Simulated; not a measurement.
# Sc6FeC4, r2SCAN: a self-consistent calculation at fixed positions

Program: an electronic-structure code (development build), plane waves with its own PAW datasets. The cell is a stack of two films. It was generated, and needn't be a real material.

## Input

Lengths are in Å, energies in eV and positions fractional. Keys for the starting density, mixing and convergence are left out.

```yaml
crystal:
  lattice:
    - [4.744412, -0.006549, -0.036869]
    - [-0.004484, 3.259822, 0.055153]
    - [-0.08857, 0.193509, 11.823784]
  atoms:
    - { symbol: Sc, position: [0.069398, 0.312236, 0.064679] }
    - { symbol: Sc, position: [0.569977, 0.947432, 0.203079] }
    - { symbol: Sc, position: [0.0661, 0.6537, 0.334012] }
    - { symbol: Fe, position: [0.963407, 0.162134, 0.598549] }
    - { symbol: Sc, position: [0.482091, 0.649161, 0.602533] }
    - { symbol: Sc, position: [0.973006, 0.670257, 0.789984] }
    - { symbol: Sc, position: [0.469885, 0.163132, 0.916661] }
    - { symbol: C, position: [0.315585, 0.15538, 0.466171] }
    - { symbol: C, position: [0.628243, 0.149413, 0.470892] }
    - { symbol: C, position: [0.628489, 0.149987, 0.725865] }
    - { symbol: C, position: [0.319517, 0.163892, 0.723102] }
kpoints:
  mp_grid: { grid: [4, 6, 2], shift: [0.0, 0.0, 0.0] }
magnetization:
  spin_polarized: false
scf:
  occupations: { method: cold, width: 0.231 }
  lower_state_search: "off"
hamiltonian:
  pseudopotentials: { kind: paw }
  xc: r2scan
basis:
  ecutwfc: 500
```

## Result

- Free energy: -18334.6503 eV per cell, -1666.7864 eV per atom (its zero depends on the PAW datasets)
- Energy extrapolated to zero smearing: -18334.6448 eV per cell
- Valence electrons: 98
- k-points at the start of the run: 28
- Spin: not polarised

Electrons near each atom are the smooth valence density's integral over a sphere (radii in Å: Sc 1.40, Fe 1.40, C 1.06). The spheres may overlap, only waves up to 11 Å⁻¹ are summed, and the values aren't ionic charges.

| Atom | Electrons |
|---|---|
| Sc 1 | 9.45 |
| Sc 2 | 9.43 |
| Sc 3 | 9.36 |
| Fe 4 | 15.74 |
| Sc 5 | 9.97 |
| Sc 6 | 9.61 |
| Sc 7 | 9.59 |
| C 8 | 3.89 |
| C 9 | 3.80 |
| C 10 | 4.09 |
| C 11 | 4.07 |

Long-wave Fourier components of the smooth valence density, as its integral over the cell times exp(-iG·r), in electrons:

| h k l | d, Å | Re | Im |
|---|---|---|---|
| 0 0 1 | 11.818 | -10.8 | 13.7 |
| 0 0 2 | 5.909 | -2.19 | -13.6 |
| 1 0 0 | 4.744 | 5.77 | -2.65 |
| 1 0 -1 | 4.426 | -2.01 | -4.09 |
| 1 0 1 | 4.380 | -6.73 | -1.12 |
| 0 0 3 | 3.939 | 3.30 | 10.8 |
| 1 0 -2 | 3.727 | -5.93 | -1.53 |
| 1 0 2 | 3.672 | 3.58 | -7.16 |
| 0 1 0 | 3.259 | 8.20 | -11.5 |
| 0 1 1 | 3.168 | 5.83 | -2.09 |
| 0 1 -1 | 3.115 | -8.82 | -2.86 |
| 1 0 -3 | 3.054 | 14.7 | 5.39 |
| 1 0 3 | 3.008 | 4.87 | -16.7 |
| 0 0 4 | 2.954 | -8.15 | -9.64 |

This state isn't known to be the ground state.
